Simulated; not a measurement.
# Se2Li4Hg2F4, r2SCAN: a self-consistent calculation at fixed positions

Program: an electronic-structure code (development build), plane waves with its own PAW datasets. The cell is a stack of two films. It was generated, and needn't be a real material.

## Input

Lengths are in Å, energies in eV and positions fractional. Keys for the starting density, mixing and convergence are left out.

```yaml
crystal:
  lattice:
    - [4.113624, 0.087566, -0.066463]
    - [1.980978, -3.410758, -0.010158]
    - [-0.233429, -0.093575, 14.61266]
  atoms:
    - { symbol: Se, position: [0.164946, 0.272649, 0.127246] }
    - { symbol: Se, position: [0.505644, 0.527349, 0.372853] }
    - { symbol: Li, position: [0.448807, 0.542851, 0.198373] }
    - { symbol: Li, position: [0.885508, 0.877869, 0.454662] }
    - { symbol: Li, position: [0.855711, 0.896379, 0.071893] }
    - { symbol: Li, position: [0.153055, 0.161884, 0.328482] }
    - { symbol: Hg, position: [0.516873, 0.849447, 0.63555] }
    - { symbol: Hg, position: [0.833777, 0.254937, 0.862171] }
    - { symbol: F, position: [0.860247, 0.158438, 0.702386] }
    - { symbol: F, position: [0.193164, 0.520169, 0.908624] }
    - { symbol: F, position: [0.162562, 0.58389, 0.592688] }
    - { symbol: F, position: [0.499698, 0.917724, 0.813926] }
kpoints:
  mp_grid: { grid: [5, 5, 2], shift: [0.0, 0.5, 0.0] }
magnetization:
  spin_polarized: false
scf:
  occupations: { method: fermi_dirac }
  lower_state_search: "off"
hamiltonian:
  pseudopotentials: { kind: paw }
  xc: r2scan
basis:
  ecutwfc: 500
```

## Result

- Free energy: -42676.2296 eV per cell, -3556.3525 eV per atom (its zero depends on the PAW datasets)
- Energy extrapolated to zero smearing: -42676.2027 eV per cell
- Valence electrons: 112
- k-points at the start of the run: 26
- Spin: not polarised

Electrons near each atom are the smooth valence density's integral over a sphere (radii in Å: Se 1.40, Li 1.40, Hg 1.40, F 0.96). The spheres may overlap, only waves up to 11 Å⁻¹ are summed, and the values aren't ionic charges.

| Atom | Electrons |
|---|---|
| Se 1 | 15.16 |
| Se 2 | 15.17 |
| Li 3 | 3.00 |
| Li 4 | 2.63 |
| Li 5 | 2.82 |
| Li 6 | 2.97 |
| Hg 7 | 18.22 |
| Hg 8 | 18.23 |
| F 9 | 6.65 |
| F 10 | 6.65 |
| F 11 | 6.66 |
| F 12 | 6.66 |

Long-wave Fourier components of the smooth valence density, as its integral over the cell times exp(-iG·r), in electrons:

| h k l | d, Å | Re | Im |
|---|---|---|---|
| 0 0 1 | 14.606 | -0.10 | 20.2 |
| 0 0 2 | 7.303 | -10.8 | 0.94 |
| 0 0 3 | 4.869 | -1.87 | 2.66 |
| 0 0 4 | 3.651 | -58.0 | -1.04 |
| 1 0 0 | 3.600 | -7.94 | -1.98 |
| 1 0 -1 | 3.523 | 37.7 | -1.77 |
| 1 0 1 | 3.468 | 3.65 | -1.84 |
| 1 1 0 | 3.466 | 3.78 | -14.4 |
| 0 1 0 | 3.452 | -6.42 | -9.30 |
| 1 1 -1 | 3.388 | -11.1 | -0.03 |
| 0 1 1 | 3.369 | -4.16 | -7.34 |
| 1 1 1 | 3.357 | -0.93 | 0.69 |
| 0 1 -1 | 3.350 | 5.67 | -40.7 |
| 1 0 -2 | 3.273 | 22.5 | -3.26 |

This state isn't known to be the ground state.
